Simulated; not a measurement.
# Ti2Cl2O2, a composed functional: a self-consistent calculation at fixed positions

Program: an electronic-structure code (development build), plane waves with its own PAW datasets. The cell is a slab in vacuum. It was generated, and needn't be a real material.

## Input

Lengths are in Å, energies in eV and positions fractional. Keys for the starting density, mixing and convergence are left out.

```yaml
crystal:
  lattice:
    - [8.123076, 0.0, 0.0]
    - [0.02448, 3.777387, 0.0]
    - [0.0, 0.0, 18.786585]
  atoms:
    - { symbol: Ti, position: [0.125909, 0.002048, 0.043608], spin: 1.0 }
    - { symbol: Ti, position: [0.876293, 0.527915, 0.145343], spin: 1.0 }
    - { symbol: Cl, position: [0.31725, 0.028318, 0.131622] }
    - { symbol: Cl, position: [0.689042, 0.497082, 0.049758] }
    - { symbol: O, position: [0.93178, 0.012781, 0.133419] }
    - { symbol: O, position: [0.064179, 0.493423, 0.048309] }
kpoints:
  mp_grid: { grid: [3, 5, 1], shift: [0.5, 0.0, 0.0] }
magnetization:
  spin_polarized: true
scf:
  occupations: { method: fermi_dirac }
hamiltonian:
  pseudopotentials: { kind: paw }
  xc: { exchange: r2scan, correlation: pbe }
basis:
  ecutwfc: 500
```

## Result

- Free energy: -8318.7947 eV per cell, -1386.4658 eV per atom (its zero depends on the PAW datasets)
- Energy extrapolated to zero smearing: -8318.7913 eV per cell
- Valence electrons: 50
- k-points at the start of the run: 8
- Spin: collinear
- Total spin moment of the cell: about 2.0 μB

Electrons near each atom are the smooth valence density's integral over a sphere (radii in Å: Ti 1.40, Cl 1.28, O 0.95). The spheres may overlap, only waves up to 11 Å⁻¹ are summed, and the values aren't ionic charges. The spin moments are the program's own, from other spheres that don't overlap.

| Atom | Electrons | Spin moment, μB |
|---|---|---|
| Ti 1 | 11.02 | 0.65 |
| Ti 2 | 10.95 | 0.66 |
| Cl 3 | 6.26 | 0.00 |
| Cl 4 | 6.23 | -0.01 |
| O 5 | 5.73 | -0.06 |
| O 6 | 5.73 | -0.05 |

Long-wave Fourier components of the smooth valence density, as its integral over the cell times exp(-iG·r), in electrons:

| h k l | d, Å | Re | Im |
|---|---|---|---|
| 0 0 1 | 18.787 | 39.5 | -25.9 |
| 0 0 2 | 9.393 | 15.8 | -36.4 |
| 1 0 0 | 8.123 | 20.9 | 0.14 |
| 1 0 1 | 7.456 | 18.7 | -12.3 |
| 1 0 -1 | 7.456 | 14.1 | 9.42 |
| 0 0 3 | 6.262 | -4.82 | -28.4 |
| 1 0 2 | 6.144 | 8.28 | -19.8 |
| 1 0 -2 | 6.144 | 4.56 | 10.4 |
| 1 0 3 | 4.960 | -3.65 | -18.0 |
| 1 0 -3 | 4.960 | -0.47 | 4.89 |
| 0 0 4 | 4.697 | -11.2 | -12.2 |
| 1 0 4 | 4.066 | -9.88 | -9.55 |
| 1 0 -4 | 4.066 | 1.51 | -0.54 |
| 2 0 0 | 4.061 | 0.36 | 0.44 |

This state isn't known to be the ground state.
